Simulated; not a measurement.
# B2ErCo2, PBE: a self-consistent calculation at fixed positions

Program: an electronic-structure code (development build), plane waves with its own PAW datasets. The cell is strained, with displaced atoms. It was generated, and needn't be a real material.

## Input

Lengths are in Å, energies in eV and positions fractional. Keys for the starting density, mixing and convergence are left out.

```yaml
crystal:
  lattice:
    - [-0.036215, 3.506004, -0.015388]
    - [3.589062, -0.036215, 0.034548]
    - [1.731784, 1.754778, -4.555978]
  atoms:
    - { symbol: B, position: [0.381771, 0.366277, 0.273093] }
    - { symbol: B, position: [0.595018, 0.565377, 0.753618] }
    - { symbol: Er, position: [0.998144, 0.981854, 0.021346] }
    - { symbol: Co, position: [0.762953, 0.233786, 0.485122] }
    - { symbol: Co, position: [0.209368, 0.774399, 0.489081] }
kpoints:
  mp_grid: { grid: [6, 5, 4], shift: [0.0, 0.5, 0.5] }
magnetization:
  spin_polarized: false
scf:
  occupations: { method: fermi_dirac }
  lower_state_search: "off"
hamiltonian:
  pseudopotentials: { kind: paw }
  xc: pbe
basis:
  ecutwfc: 420
```

## Result

- Free energy: -22651.8033 eV per cell, -4530.3607 eV per atom (its zero depends on the PAW datasets)
- Energy extrapolated to zero smearing: -22651.5154 eV per cell
- Valence electrons: 62
- k-points at the start of the run: 60
- Spin: not polarised

Electrons near each atom are the smooth valence density's integral over a sphere (radii in Å: B 1.15, Er 1.40, Co 1.39). The spheres may overlap, only waves up to 11 Å⁻¹ are summed, and the values aren't ionic charges.

| Atom | Electrons |
|---|---|
| B 1 | 3.02 |
| B 2 | 2.76 |
| Er 3 | 20.18 |
| Co 4 | 17.42 |
| Co 5 | 17.37 |

Long-wave Fourier components of the smooth valence density, as its integral over the cell times exp(-iG·r), in electrons:

| h k l | d, Å | Re | Im |
|---|---|---|---|
| 0 0 1 | 4.565 | -12.0 | -4.80 |
| 0 1 0 | 3.361 | 16.3 | 1.10 |
| 0 1 1 | 3.318 | 10.1 | -0.74 |
| 1 0 1 | 3.282 | 9.45 | -2.54 |
| 1 0 0 | 3.263 | 17.3 | 0.36 |
| 1 -1 0 | 2.533 | -6.97 | -4.09 |
| 1 1 1 | 2.482 | -7.95 | -2.94 |
| 0 1 -1 | 2.343 | 10.2 | 3.51 |
| 1 0 2 | 2.308 | 15.8 | -2.36 |
| 0 1 2 | 2.299 | 16.2 | -1.28 |
| 1 0 -1 | 2.288 | 8.81 | 1.82 |
| 0 0 2 | 2.282 | 30.6 | 0.63 |
| 1 -1 1 | 2.234 | 30.8 | 1.20 |
| 1 -1 -1 | 2.197 | 30.7 | 1.02 |

This state isn't known to be the ground state.
